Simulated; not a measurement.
# RbO3Cl, a composed functional: a self-consistent calculation at fixed positions

Program: an electronic-structure code (development build), plane waves with its own PAW datasets. The cell is strained, with displaced atoms. It was generated, and needn't be a real material.

## Input

Lengths are in Å, energies in eV and positions fractional. Keys for the starting density, mixing and convergence are left out.

```yaml
crystal:
  lattice:
    - [3.057077, 1.751702, 2.726469]
    - [-3.033336, 1.756455, 2.696857]
    - [0.015986, -3.504207, 2.709113]
  atoms:
    - { symbol: Rb, position: [0.997349, 0.996297, 0.994756] }
    - { symbol: O, position: [0.512748, 0.132898, 0.531497] }
    - { symbol: O, position: [0.525038, 0.52969, 0.138457] }
    - { symbol: O, position: [0.135567, 0.540162, 0.531374] }
    - { symbol: Cl, position: [0.478785, 0.45918, 0.473314] }
kpoints:
  mp_grid: { grid: [3, 3, 3], shift: [0, 0, 0] }
magnetization:
  spin_polarized: false
scf:
  occupations: { method: fermi_dirac }
hamiltonian:
  pseudopotentials: { kind: paw }
  xc: { preset: r2scan0, exx: 0.091 }
basis:
  ecutwfc: 500
```

## Result

The hybrid ran on the mesh above. Its free energy and density were then corrected to a 4×4×4 mesh, by adding the change that an r2SCAN run showed between the two meshes.

- Free energy: -6062.6161 eV per cell, -1212.5232 eV per atom (its zero depends on the PAW datasets)
- Valence electrons: 34
- k-points at the start of the run: 14
- Spin: not polarised

Electrons near each atom are the smooth valence density's integral over a sphere (radii in Å: Rb 1.40, O 0.95, Cl 1.28). The spheres may overlap, only waves up to 11 Å⁻¹ are summed, and the values aren't ionic charges.

| Atom | Electrons |
|---|---|
| Rb 1 | 7.45 |
| O 2 | 5.97 |
| O 3 | 5.89 |
| O 4 | 5.81 |
| Cl 5 | 8.85 |

Long-wave Fourier components of the smooth valence density, as the integral over the cell of the density times exp(-iG·r), in electrons:

| h k l | d, Å | Re | Im |
|---|---|---|---|
| 1 0 0 | 4.439 | -5.56 | -3.23 |
| 0 0 1 | 4.414 | -5.53 | -2.49 |
| 0 1 0 | 4.409 | -5.30 | -2.58 |
| 1 0 1 | 3.233 | 7.57 | 7.93 |
| 1 1 0 | 3.218 | 7.15 | 7.66 |
| 0 1 1 | 3.205 | 7.15 | 7.55 |
| 1 -1 0 | 3.045 | 4.85 | -0.84 |
| 0 1 -1 | 3.040 | 4.73 | -0.18 |
| 1 0 -1 | 3.036 | 4.84 | 0.15 |
| 1 1 1 | 2.711 | 5.70 | -12.6 |
| 1 -1 1 | 2.514 | 9.48 | -3.58 |
| 1 1 -1 | 2.502 | 9.56 | -4.09 |
| 1 -1 -1 | 2.499 | 9.15 | 5.17 |
| 2 0 0 | 2.219 | 10.3 | -4.72 |

This state isn't known to be the ground state.
